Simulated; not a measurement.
# KLaSb2, r2SCAN: a self-consistent calculation at fixed positions

Program: an electronic-structure code (development build), plane waves with its own PAW datasets. The cell is a known structure type with other elements put in, at an estimated volume. It was generated, and needn't be a real material.

## Input

Lengths are in Å, energies in eV and positions fractional. Keys for the starting density, mixing and convergence are left out.

```yaml
crystal:
  lattice:
    - [4.291411, 0.0, 0.0]
    - [-2.145706, 3.716477, 0.0]
    - [-2.145706, 1.238826, 7.725451]
  atoms:
    - { symbol: K, position: [0.0, 0.0, 0.0] }
    - { symbol: La, position: [0.5, 0.5, 0.5] }
    - { symbol: Sb, position: [0.23463, 0.76537, 0.70389] }
    - { symbol: Sb, position: [0.76537, 0.23463, 0.29611] }
kpoints:
  mp_grid: { grid: [5, 5, 3], shift: [0.0, 0.0, 0.0] }
magnetization:
  spin_polarized: false
scf:
  occupations: { method: fermi_dirac }
  lower_state_search: "off"
hamiltonian:
  pseudopotentials: { kind: paw }
  xc: r2scan
basis:
  ecutwfc: 500
```

## Result

- Free energy: -20806.8553 eV per cell, -5201.7138 eV per atom (its zero depends on the PAW datasets)
- Energy extrapolated to zero smearing: -20806.8102 eV per cell
- Valence electrons: 50
- k-points at the start of the run: 24
- Spin: not polarised

Electrons near each atom are the smooth valence density's integral over a sphere (radii in Å: K 1.40, La 1.40, Sb 1.40). The spheres may overlap, only waves up to 11 Å⁻¹ are summed, and the values aren't ionic charges.

| Atom | Electrons |
|---|---|
| K 1 | 7.89 |
| La 2 | 8.47 |
| Sb 3 | 13.30 |
| Sb 4 | 13.30 |

Long-wave Fourier components of the smooth valence density, as its integral over the cell times exp(-iG·r), in electrons:

| h k l | d, Å | Re | Im |
|---|---|---|---|
| 0 0 1 | 7.726 | -9.05 | 0.00 |
| 0 0 2 | 3.863 | -6.11 | 0.00 |
| 0 1 0 | 3.670 | 2.55 | 0.00 |
| 1 0 0 | 3.670 | 2.55 | 0.00 |
| 1 -1 -1 | 3.670 | 2.55 | 0.00 |
| 0 1 1 | 3.539 | -8.93 | 0.00 |
| 1 0 -1 | 3.539 | -8.93 | 0.00 |
| 1 -1 0 | 3.539 | -8.93 | 0.00 |
| 1 0 1 | 3.128 | 26.6 | 0.00 |
| 1 -1 -2 | 3.128 | 26.6 | 0.00 |
| 0 1 -1 | 3.128 | 26.6 | 0.00 |
| 1 -1 1 | 2.900 | 9.17 | 0.00 |
| 0 1 2 | 2.900 | 9.17 | 0.00 |
| 1 0 -2 | 2.900 | 9.17 | 0.00 |

This state isn't known to be the ground state.
